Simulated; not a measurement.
# GdAg2In, PBE: a self-consistent calculation at fixed positions

Program: an electronic-structure code (development build), plane waves with its own PAW datasets. The cell is a known structure type with other elements put in, at an estimated volume. It was generated, and needn't be a real material.

## Input

Lengths are in Å, energies in eV and positions fractional. Keys for the starting density, mixing and convergence are left out.

```yaml
crystal:
  lattice:
    - [0.0, 3.457626, 3.457626]
    - [3.457626, 0.0, 3.457626]
    - [3.457626, 3.457626, 0.0]
  atoms:
    - { symbol: Gd, position: [0.5, 0.5, 0.5] }
    - { symbol: Ag, position: [0.25, 0.25, 0.25] }
    - { symbol: Ag, position: [0.75, 0.75, 0.75] }
    - { symbol: In, position: [0.0, 0.0, 0.0] }
kpoints:
  mp_grid: { grid: [5, 5, 5], shift: [0.0, 0.0, 0.0] }
magnetization:
  spin_polarized: false
scf:
  occupations: { method: gaussian, width: 0.1408 }
  lower_state_search: "off"
hamiltonian:
  pseudopotentials: { kind: paw }
  xc: pbe
basis:
  ecutwfc: 420
```

## Result

- Free energy: -30105.0626 eV per cell, -7526.2656 eV per atom (its zero depends on the PAW datasets)
- Energy extrapolated to zero smearing: -30104.8961 eV per cell
- Valence electrons: 69
- k-points at the start of the run: 10
- Spin: not polarised

Electrons near each atom are the smooth valence density's integral over a sphere (radii in Å: Gd 1.40, Ag 1.40, In 1.40). The spheres may overlap, only waves up to 11 Å⁻¹ are summed, and the values aren't ionic charges.

| Atom | Electrons |
|---|---|
| Gd 1 | 15.92 |
| Ag 2 | 18.15 |
| Ag 3 | 18.15 |
| In 4 | 11.50 |

Long-wave Fourier components of the smooth valence density, as its integral over the cell times exp(-iG·r), in electrons:

| h k l | d, Å | Re | Im |
|---|---|---|---|
| 0 0 1 | 3.993 | -3.55 | 0.00 |
| 0 1 0 | 3.993 | -3.55 | 0.00 |
| 1 0 0 | 3.993 | -3.55 | 0.00 |
| 1 1 1 | 3.993 | -3.55 | 0.00 |
| 0 1 1 | 3.458 | -7.49 | 0.00 |
| 1 0 1 | 3.458 | -7.49 | 0.00 |
| 1 1 0 | 3.458 | -7.49 | 0.00 |
| 0 1 -1 | 2.445 | 35.8 | 0.00 |
| 1 0 -1 | 2.445 | 35.8 | 0.00 |
| 1 1 2 | 2.445 | 35.8 | 0.00 |
| 1 2 1 | 2.445 | 35.8 | 0.00 |
| 1 -1 0 | 2.445 | 35.8 | 0.00 |
| 2 1 1 | 2.445 | 35.8 | 0.00 |
| 0 1 2 | 2.085 | -2.05 | 0.00 |

A later search on this cell and these settings reached a state 2.4 meV per atom lower, so the state above isn't the ground state.
